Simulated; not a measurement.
# Ge2Ni4O8, PBE +U: a self-consistent calculation at fixed positions

Program: an electronic-structure code (development build), plane waves with its own PAW datasets. The cell is a known structure type with other elements put in, at an estimated volume. It was generated, and needn't be a real material.

## Input

Lengths are in Å, energies in eV and positions fractional. Keys for the starting density, mixing and convergence are left out.

```yaml
crystal:
  lattice:
    - [0.0, 3.89940463, 3.89940463]
    - [3.89940463, 0.0, 3.89940463]
    - [3.89940463, 3.89940463, 0.0]
  atoms:
    - { symbol: Ge, position: [0.125, 0.125, 0.125] }
    - { symbol: Ge, position: [0.875, 0.875, 0.875] }
    - { symbol: Ni, position: [0.5, 0.5, 0.5] }
    - { symbol: Ni, position: [0.0, 0.5, 0.5] }
    - { symbol: Ni, position: [0.5, 0.5, 0.0] }
    - { symbol: Ni, position: [0.5, 0.0, 0.5] }
    - { symbol: O, position: [0.2416, 0.2416, 0.2416] }
    - { symbol: O, position: [0.2248, 0.7584, 0.7584] }
    - { symbol: O, position: [0.2416, 0.2416, 0.7752] }
    - { symbol: O, position: [0.7584, 0.2248, 0.7584] }
    - { symbol: O, position: [0.7752, 0.2416, 0.2416] }
    - { symbol: O, position: [0.7584, 0.7584, 0.7584] }
    - { symbol: O, position: [0.2416, 0.7752, 0.2416] }
    - { symbol: O, position: [0.7584, 0.7584, 0.2248] }
kpoints:
  mp_grid: { grid: [4, 4, 4], shift: [0.0, 0.0, 0.0] }
magnetization:
  spin_polarized: true
scf:
  occupations: { method: cold, width: 0.1836 }
hamiltonian:
  pseudopotentials: { kind: paw }
  xc: pbe
  hubbard:
    projectors: all-electron-ortho-atomic
    sites: [{ species: Ni, l: d, u_eff: 3.65 }]
total_charge: 1
basis:
  ecutwfc: 420
```

## Result

- Free energy: -36486.0570 eV per cell, -2606.1469 eV per atom (its zero depends on the PAW datasets)
- Energy extrapolated to zero smearing: -36486.0568 eV per cell
- Valence electrons: 147
- k-points at the start of the run: 8
- Spin: collinear
- Total spin moment of the cell: about 7.0 μB

Electrons near each atom are the smooth valence density's integral over a sphere (radii in Å: Ge 1.40, Ni 1.38, O 0.95). The spheres may overlap, only waves up to 11 Å⁻¹ are summed, and the values aren't ionic charges. The spin moments are the program's own, from other spheres that don't overlap.

| Atom | Electrons | Spin moment, μB |
|---|---|---|
| Ge 1 | 17.82 | 0.01 |
| Ge 2 | 17.82 | 0.01 |
| Ni 3 | 17.95 | 1.55 |
| Ni 4 | 17.95 | 1.55 |
| Ni 5 | 17.95 | 1.55 |
| Ni 6 | 17.95 | 1.55 |
| O 7 | 5.99 | 0.06 |
| O 8 | 5.99 | 0.06 |
| O 9 | 5.99 | 0.06 |
| O 10 | 5.99 | 0.06 |
| O 11 | 5.99 | 0.06 |
| O 12 | 5.99 | 0.06 |
| O 13 | 5.99 | 0.06 |
| O 14 | 5.99 | 0.06 |

Long-wave Fourier components of the smooth valence density, as its integral over the cell times exp(-iG·r), in electrons:

| h k l | d, Å | Re | Im |
|---|---|---|---|
| 0 0 1 | 4.503 | -11.6 | 0.00 |
| 0 1 0 | 4.503 | -11.6 | 0.00 |
| 1 0 0 | 4.503 | -11.6 | 0.00 |
| 1 1 1 | 4.503 | 11.6 | 0.00 |
| 0 1 -1 | 2.757 | 18.5 | 0.00 |
| 1 0 -1 | 2.757 | 18.5 | 0.00 |
| 1 1 2 | 2.757 | -18.5 | 0.00 |
| 1 2 1 | 2.757 | -18.5 | 0.00 |
| 1 -1 0 | 2.757 | 18.5 | 0.00 |
| 2 1 1 | 2.757 | -18.5 | 0.00 |
| 0 1 2 | 2.351 | -36.1 | 0.00 |
| 0 2 1 | 2.351 | -36.1 | 0.00 |
| 1 0 2 | 2.351 | -36.1 | 0.00 |
| 1 1 -1 | 2.351 | 36.1 | 0.00 |

This state isn't known to be the ground state.
